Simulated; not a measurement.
# Pt2Cu2, r2SCAN0: a self-consistent calculation at fixed positions

Program: an electronic-structure code (development build), plane waves with its own PAW datasets. The cell is a known structure type with other elements put in, at an estimated volume. It was generated, and needn't be a real material.

## Input

Lengths are in Å, energies in eV and positions fractional. Keys for the starting density, mixing and convergence are left out.

```yaml
crystal:
  lattice:
    - [3.19179, 0.0, 0.0]
    - [0.0, 3.19179, 0.0]
    - [0.0, 0.0, 5.610928]
  atoms:
    - { symbol: Pt, position: [0.0, 0.5, 0.0] }
    - { symbol: Pt, position: [0.5, 0.0, 0.5] }
    - { symbol: Cu, position: [0.0, 0.0, 0.25] }
    - { symbol: Cu, position: [0.0, 0.0, 0.75] }
kpoints:
  mp_grid: { grid: [4, 4, 2], shift: [0, 0, 0] }
magnetization:
  spin_polarized: false
scf:
  occupations: { method: fermi_dirac }
hamiltonian:
  pseudopotentials: { kind: paw }
  xc: r2scan0
basis:
  ecutwfc: 500
```

## Result

The hybrid ran on the mesh above. Its free energy and density were then corrected to a 6×6×3 mesh, by adding the change that an r2SCAN run showed between the two meshes.

- Free energy: -38316.0790 eV per cell, -9579.0197 eV per atom (its zero depends on the PAW datasets)
- Valence electrons: 74
- k-points at the start of the run: 12
- Spin: not polarised

Electrons near each atom are the smooth valence density's integral over a sphere (radii in Å: Pt 1.40, Cu 1.40). The spheres may overlap, only waves up to 11 Å⁻¹ are summed, and the values aren't ionic charges.

| Atom | Electrons |
|---|---|
| Pt 1 | 17.76 |
| Pt 2 | 17.76 |
| Cu 3 | 20.49 |
| Cu 4 | 20.49 |

Long-wave Fourier components of the smooth valence density, as its integral over the cell times exp(-iG·r), in electrons:

| h k l | d, Å | Re | Im |
|---|---|---|---|
| 0 1 0 | 3.192 | 29.8 | 0.00 |
| 1 0 0 | 3.192 | 29.8 | 0.00 |
| 0 0 2 | 2.805 | -7.77 | 0.00 |
| 0 1 1 | 2.774 | -20.2 | 0.00 |
| 0 1 -1 | 2.774 | -20.2 | 0.00 |
| 1 0 1 | 2.774 | 20.2 | 0.00 |
| 1 0 -1 | 2.774 | 20.2 | 0.00 |
| 1 1 0 | 2.257 | 9.39 | 0.00 |
| 1 -1 0 | 2.257 | 9.39 | 0.00 |
| 0 1 2 | 2.107 | -23.8 | 0.00 |
| 0 1 -2 | 2.107 | -23.8 | 0.00 |
| 1 0 2 | 2.107 | -23.8 | 0.00 |
| 1 0 -2 | 2.107 | -23.8 | 0.00 |
| 1 1 2 | 1.758 | -30.5 | 0.00 |

This state isn't known to be the ground state.
